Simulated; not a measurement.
# Cs2H6B6, PBE: a self-consistent calculation at fixed positions

Program: an electronic-structure code (development build), plane waves with its own PAW datasets. The cell is strained, with displaced atoms. It was generated, and needn't be a real material.

## Input

Lengths are in Å, energies in eV and positions fractional. Keys for the starting density, mixing and convergence are left out.

```yaml
crystal:
  lattice:
    - [0.072508, 5.269746, 5.13189]
    - [4.764428, 0.171924, 5.032474]
    - [4.695758, 5.101659, 0.240594]
  atoms:
    - { symbol: Cs, position: [0.242464, 0.271683, 0.257499] }
    - { symbol: Cs, position: [0.748521, 0.76104, 0.746512] }
    - { symbol: H, position: [0.741048, 0.243786, 0.248528] }
    - { symbol: H, position: [0.236567, 0.762321, 0.24427] }
    - { symbol: H, position: [0.225688, 0.759799, 0.750529] }
    - { symbol: H, position: [0.745488, 0.242953, 0.770056] }
    - { symbol: H, position: [0.238179, 0.250678, 0.758339] }
    - { symbol: H, position: [0.754732, 0.755062, 0.254448] }
    - { symbol: B, position: [0.861064, 0.140217, 0.138703] }
    - { symbol: B, position: [0.129003, 0.875901, 0.133208] }
    - { symbol: B, position: [0.132785, 0.865659, 0.876238] }
    - { symbol: B, position: [0.875407, 0.132801, 0.856356] }
    - { symbol: B, position: [0.137532, 0.099508, 0.865707] }
    - { symbol: B, position: [0.881508, 0.860032, 0.129902] }
kpoints:
  mp_grid: { grid: [3, 3, 4], shift: [0.0, 0.5, 0.0] }
magnetization:
  spin_polarized: false
scf:
  occupations: { method: fermi_dirac }
  lower_state_search: "off"
hamiltonian:
  pseudopotentials: { kind: paw }
  xc: pbe
basis:
  ecutwfc: 420
```

## Result

- Free energy: -12374.2886 eV per cell, -883.8778 eV per atom (its zero depends on the PAW datasets)
- Energy extrapolated to zero smearing: -12374.2886 eV per cell
- Valence electrons: 42
- k-points at the start of the run: 19
- Spin: not polarised

Electrons near each atom are the smooth valence density's integral over a sphere (radii in Å: Cs 1.40, H 0.66, B 1.15). The spheres may overlap, only waves up to 11 Å⁻¹ are summed, and the values aren't ionic charges.

| Atom | Electrons |
|---|---|
| Cs 1 | 6.69 |
| Cs 2 | 6.68 |
| H 3 | 0.95 |
| H 4 | 0.85 |
| H 5 | 0.86 |
| H 6 | 0.84 |
| H 7 | 0.73 |
| H 8 | 0.82 |
| B 9 | 3.41 |
| B 10 | 3.45 |
| B 11 | 3.74 |
| B 12 | 3.28 |
| B 13 | 3.50 |
| B 14 | 3.36 |

Long-wave Fourier components of the smooth valence density, as its integral over the cell times exp(-iG·r), in electrons:

| h k l | d, Å | Re | Im |
|---|---|---|---|
| 1 1 1 | 5.848 | 11.2 | 0.07 |
| 1 0 0 | 5.729 | 10.7 | -0.16 |
| 0 1 0 | 5.600 | 9.98 | 0.34 |
| 0 0 1 | 5.490 | 9.48 | -0.02 |
| 1 0 1 | 5.091 | -0.92 | -0.39 |
| 1 1 0 | 4.952 | -0.42 | 0.92 |
| 0 1 1 | 4.692 | -0.86 | 1.74 |
| 2 1 1 | 3.676 | 10.3 | -0.32 |
| 1 2 1 | 3.457 | 9.16 | -1.58 |
| 1 -1 0 | 3.451 | 8.74 | 0.08 |
| 1 1 2 | 3.449 | 8.56 | -0.60 |
| 0 1 -1 | 3.436 | 9.04 | -0.65 |
| 1 0 -1 | 3.357 | 8.43 | 0.06 |
| 2 1 2 | 3.104 | 1.29 | -0.01 |

This state isn't known to be the ground state.
